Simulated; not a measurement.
# O6WBa2Ru, a composed functional: a self-consistent calculation at fixed positions

Program: an electronic-structure code (development build), plane waves with its own PAW datasets. The cell is a known structure type with other elements put in, at an estimated volume. It was generated, and needn't be a real material.

## Input

Lengths are in Å, energies in eV and positions fractional. Keys for the starting density, mixing and convergence are left out.

```yaml
crystal:
  lattice:
    - [0.0, 4.009422, 4.009422]
    - [4.009422, 0.0, 4.009422]
    - [4.009422, 4.009422, 0.0]
  atoms:
    - { symbol: O, position: [0.77, 0.23, 0.23] }
    - { symbol: O, position: [0.23, 0.77, 0.23] }
    - { symbol: O, position: [0.23, 0.77, 0.77] }
    - { symbol: O, position: [0.77, 0.23, 0.77] }
    - { symbol: O, position: [0.23, 0.23, 0.77] }
    - { symbol: O, position: [0.77, 0.77, 0.23] }
    - { symbol: W, position: [0.0, 0.0, 0.0] }
    - { symbol: Ba, position: [0.25, 0.25, 0.25] }
    - { symbol: Ba, position: [0.75, 0.75, 0.75] }
    - { symbol: Ru, position: [0.5, 0.5, 0.5] }
kpoints:
  mp_grid: { grid: [2, 2, 2], shift: [0, 0, 0] }
magnetization:
  spin_polarized: false
scf:
  occupations: { method: fermi_dirac }
hamiltonian:
  pseudopotentials: { kind: paw }
  xc:
    exchange: pbe
    correlation: pbe
    exx: { coeff: 0.254, omega: 0.209 }
basis:
  ecutwfc: 420
```

## Result

The hybrid ran on the mesh above. Its free energy and density were then corrected to a 4×4×4 mesh, by adding the change that a PBE run showed between the two meshes.

- Free energy: -31585.6912 eV per cell, -3158.5691 eV per atom (its zero depends on the PAW datasets)
- Valence electrons: 86
- k-points at the start of the run: 3
- Spin: not polarised

Electrons near each atom are the smooth valence density's integral over a sphere (radii in Å: O 0.95, W 1.40, Ba 1.40, Ru 1.40). The spheres may overlap, only waves up to 11 Å⁻¹ are summed, and the values aren't ionic charges.

| Atom | Electrons |
|---|---|
| O 1 | 5.85 |
| O 2 | 5.85 |
| O 3 | 5.85 |
| O 4 | 5.85 |
| O 5 | 5.85 |
| O 6 | 5.85 |
| W 7 | 14.41 |
| Ba 8 | 7.41 |
| Ba 9 | 7.41 |
| Ru 10 | 15.06 |

Long-wave Fourier components of the smooth valence density, as its integral over the cell times exp(-iG·r), in electrons:

| h k l | d, Å | Re | Im |
|---|---|---|---|
| 0 0 1 | 4.630 | 1.52 | 0.00 |
| 0 1 0 | 4.630 | 1.52 | 0.00 |
| 1 0 0 | 4.630 | 1.52 | 0.00 |
| 1 1 1 | 4.630 | 1.52 | 0.00 |
| 0 1 1 | 4.009 | 21.2 | 0.00 |
| 1 0 1 | 4.009 | 21.2 | 0.00 |
| 1 1 0 | 4.009 | 21.2 | 0.00 |
| 0 1 -1 | 2.835 | 13.7 | 0.00 |
| 1 0 -1 | 2.835 | 13.7 | 0.00 |
| 1 1 2 | 2.835 | 13.7 | 0.00 |
| 1 -1 0 | 2.835 | 13.7 | 0.00 |
| 1 2 1 | 2.835 | 13.7 | 0.00 |
| 2 1 1 | 2.835 | 13.7 | 0.00 |
| 0 1 2 | 2.418 | -3.21 | 0.00 |

This state isn't known to be the ground state.
